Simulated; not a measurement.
# Zr2In2S4O2, PBE: a self-consistent calculation at fixed positions

Program: an electronic-structure code (development build), plane waves with its own PAW datasets. The cell is a known structure type with other elements put in, then strained and with its atoms displaced. It was generated, and needn't be a real material.

## Input

Lengths are in Å, energies in eV and positions fractional. Keys for the starting density, mixing and convergence are left out.

```yaml
crystal:
  lattice:
    - [3.920389, -0.000306, -0.000529]
    - [-0.000307, 3.935895, -0.00204]
    - [-0.001682, -0.006478, 12.469858]
  atoms:
    - { symbol: Zr, position: [0.251413, 0.227805, 0.082014] }
    - { symbol: Zr, position: [0.734299, 0.763227, 0.905008] }
    - { symbol: In, position: [0.257435, 0.234586, 0.606865] }
    - { symbol: In, position: [0.764494, 0.784453, 0.385607] }
    - { symbol: S, position: [0.20396, 0.223884, 0.417009] }
    - { symbol: S, position: [0.778909, 0.740877, 0.578817] }
    - { symbol: S, position: [0.251048, 0.202856, 0.789875] }
    - { symbol: S, position: [0.781565, 0.764982, 0.198453] }
    - { symbol: O, position: [0.768074, 0.257886, 0.005375] }
    - { symbol: O, position: [0.234883, 0.719319, 0.011371] }
kpoints:
  mp_grid: { grid: [5, 5, 2], shift: [0.0, 0.0, 0.0] }
magnetization:
  spin_polarized: false
scf:
  occupations: { method: fermi_dirac }
  lower_state_search: "off"
hamiltonian:
  pseudopotentials: { kind: paw }
  xc: pbe
basis:
  ecutwfc: 420
```

## Result

- Free energy: -24314.1358 eV per cell, -2431.4136 eV per atom (its zero depends on the PAW datasets)
- Energy extrapolated to zero smearing: -24314.0380 eV per cell
- Valence electrons: 86
- k-points at the start of the run: 26
- Spin: not polarised

Electrons near each atom are the smooth valence density's integral over a sphere (radii in Å: Zr 1.40, In 1.40, S 1.32, O 0.95). The spheres may overlap, only waves up to 11 Å⁻¹ are summed, and the values aren't ionic charges.

| Atom | Electrons |
|---|---|
| Zr 1 | 9.97 |
| Zr 2 | 9.75 |
| In 3 | 11.60 |
| In 4 | 11.59 |
| S 5 | 5.45 |
| S 6 | 5.38 |
| S 7 | 5.36 |
| S 8 | 5.33 |
| O 9 | 5.70 |
| O 10 | 5.70 |

Long-wave Fourier components of the smooth valence density, as its integral over the cell times exp(-iG·r), in electrons:

| h k l | d, Å | Re | Im |
|---|---|---|---|
| 0 0 1 | 12.470 | 5.16 | -0.30 |
| 0 0 2 | 6.235 | 20.7 | -0.78 |
| 0 0 3 | 4.157 | 11.7 | -1.82 |
| 0 1 0 | 3.936 | 5.20 | 0.04 |
| 1 0 0 | 3.920 | 3.13 | -0.02 |
| 0 1 -1 | 3.755 | -8.95 | 0.73 |
| 0 1 1 | 3.752 | 5.18 | -0.23 |
| 1 0 -1 | 3.740 | -8.08 | 2.20 |
| 1 0 1 | 3.740 | 5.82 | -2.06 |
| 0 1 -2 | 3.330 | 17.5 | -3.26 |
| 0 1 2 | 3.327 | -19.3 | 0.16 |
| 1 0 -2 | 3.319 | 20.4 | -1.61 |
| 1 0 2 | 3.318 | -18.4 | -0.88 |
| 0 0 4 | 3.118 | -12.8 | -4.25 |

This state isn't known to be the ground state.
